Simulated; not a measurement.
# In2Li2O4, PBEsol: a self-consistent calculation at fixed positions

Program: an electronic-structure code (development build), plane waves with its own PAW datasets. The cell matches entry 1538284 of the Crystallography Open Database, at 1.044 times its volume per atom.

## Input

Lengths are in Å, energies in eV and positions fractional. Keys for the starting density, mixing and convergence are left out.

```yaml
crystal:
  lattice:
    - [0.0, 4.440812, 0.0]
    - [4.440812, 0.0, 0.0]
    - [2.220406, 2.220406, -4.741059]
  atoms:
    - { symbol: In, position: [0.0, 0.0, 0.0] }
    - { symbol: In, position: [0.75, 0.25, 0.5] }
    - { symbol: Li, position: [0.5, 0.5, 0.0] }
    - { symbol: Li, position: [0.25, 0.75, 0.5] }
    - { symbol: O, position: [0.25, 0.25, 0.5] }
    - { symbol: O, position: [0.0, 0.5, 0.0] }
    - { symbol: O, position: [0.5, 0.0, 0.0] }
    - { symbol: O, position: [0.75, 0.75, 0.5] }
kpoints:
  mp_grid: { grid: [5, 5, 4], shift: [0.0, 0.0, 0.0] }
magnetization:
  spin_polarized: false
scf:
  occupations: { method: methfessel_paxton, width: 0.1419 }
  lower_state_search: "off"
hamiltonian:
  pseudopotentials: { kind: paw }
  xc: pbesol
total_charge: -1
basis:
  ecutwfc: 420
```

## Result

- Free energy: -13693.9355 eV per cell, -1711.7419 eV per atom (its zero depends on the PAW datasets)
- Energy extrapolated to zero smearing: -13693.9355 eV per cell
- Valence electrons: 57
- k-points at the start of the run: 33
- Spin: not polarised

Electrons near each atom are the smooth valence density's integral over a sphere (radii in Å: In 1.40, Li 1.40, O 0.95). The spheres may overlap, only waves up to 11 Å⁻¹ are summed, and the values aren't ionic charges.

| Atom | Electrons |
|---|---|
| In 1 | 11.66 |
| In 2 | 11.66 |
| Li 3 | 2.98 |
| Li 4 | 2.98 |
| O 5 | 5.64 |
| O 6 | 5.64 |
| O 7 | 5.64 |
| O 8 | 5.64 |

Long-wave Fourier components of the smooth valence density, as its integral over the cell times exp(-iG·r), in electrons:

| h k l | d, Å | Re | Im |
|---|---|---|---|
| 0 1 0 | 4.022 | 7.07 | -7.07 |
| 0 1 1 | 4.022 | 7.07 | 7.07 |
| 1 0 0 | 4.022 | 7.07 | 7.07 |
| 1 0 1 | 4.022 | 7.07 | -7.07 |
| 1 1 0 | 2.618 | 0.45 | 0.00 |
| 1 1 2 | 2.618 | 0.45 | 0.00 |
| 1 -1 1 | 2.618 | 0.45 | 0.00 |
| 1 -1 -1 | 2.618 | 0.45 | 0.00 |
| 0 1 2 | 2.575 | 4.80 | -4.80 |
| 0 1 -1 | 2.575 | 4.80 | 4.80 |
| 1 0 2 | 2.575 | 4.80 | 4.80 |
| 1 0 -1 | 2.575 | 4.80 | -4.80 |
| 0 0 2 | 2.370 | 30.1 | 0.00 |
| 0 2 1 | 2.220 | 28.0 | 0.00 |

This state isn't known to be the ground state.
